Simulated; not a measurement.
# Pd5ZnSe, PBE: a self-consistent calculation at fixed positions

Program: an electronic-structure code (development build), plane waves with its own PAW datasets. The cell is strained, with displaced atoms. It was generated, and needn't be a real material.

## Input

Lengths are in Å, energies in eV and positions fractional. Keys for the starting density, mixing and convergence are left out.

```yaml
crystal:
  lattice:
    - [3.954499, -0.009527, -0.010005]
    - [-0.009527, 3.994824, -0.005624]
    - [-0.017572, -0.009877, 7.089797]
  atoms:
    - { symbol: Pd, position: [0.517543, 0.016518, 0.743367] }
    - { symbol: Pd, position: [0.998133, 0.485416, 0.708858] }
    - { symbol: Pd, position: [0.428189, 0.963306, 0.287168] }
    - { symbol: Pd, position: [0.930757, 0.537713, 0.252933] }
    - { symbol: Pd, position: [0.043419, 0.953983, 0.02774] }
    - { symbol: Zn, position: [0.507827, 0.455058, 0.036633] }
    - { symbol: Se, position: [0.994197, 0.016271, 0.506269] }
kpoints:
  mp_grid: { grid: [5, 5, 3], shift: [0.5, 0.0, 0.0] }
magnetization:
  spin_polarized: false
scf:
  occupations: { method: gaussian, width: 0.0208 }
  lower_state_search: "off"
hamiltonian:
  pseudopotentials: { kind: paw }
  xc: pbe
basis:
  ecutwfc: 420
```

## Result

- Free energy: -43652.4834 eV per cell, -6236.0691 eV per atom (its zero depends on the PAW datasets)
- Energy extrapolated to zero smearing: -43652.4833 eV per cell
- Valence electrons: 118
- k-points at the start of the run: 38
- Spin: not polarised

Electrons near each atom are the smooth valence density's integral over a sphere (radii in Å: Pd 1.40, Zn 1.40, Se 1.40). The spheres may overlap, only waves up to 11 Å⁻¹ are summed, and the values aren't ionic charges.

| Atom | Electrons |
|---|---|
| Pd 1 | 17.33 |
| Pd 2 | 17.35 |
| Pd 3 | 17.58 |
| Pd 4 | 17.59 |
| Pd 5 | 17.53 |
| Zn 6 | 11.47 |
| Se 7 | 15.39 |

Long-wave Fourier components of the smooth valence density, as its integral over the cell times exp(-iG·r), in electrons:

| h k l | d, Å | Re | Im |
|---|---|---|---|
| 0 0 1 | 7.090 | 3.39 | -4.92 |
| 0 1 0 | 3.995 | 16.5 | 3.73 |
| 1 0 0 | 3.954 | 16.4 | -1.33 |
| 0 0 2 | 3.545 | -16.8 | -10.7 |
| 0 1 -1 | 3.485 | -16.4 | 0.96 |
| 0 1 1 | 3.476 | 0.65 | 3.03 |
| 1 0 -1 | 3.461 | -6.42 | -1.92 |
| 1 0 1 | 3.446 | -10.7 | -2.68 |
| 1 -1 0 | 2.817 | -14.2 | -15.5 |
| 1 1 0 | 2.804 | -11.8 | -6.55 |
| 0 1 -2 | 2.655 | 14.1 | -10.5 |
| 0 1 2 | 2.648 | 10.5 | 4.84 |
| 1 0 -2 | 2.646 | 11.2 | 5.42 |
| 1 0 2 | 2.633 | 13.8 | -12.4 |

This state isn't known to be the ground state.
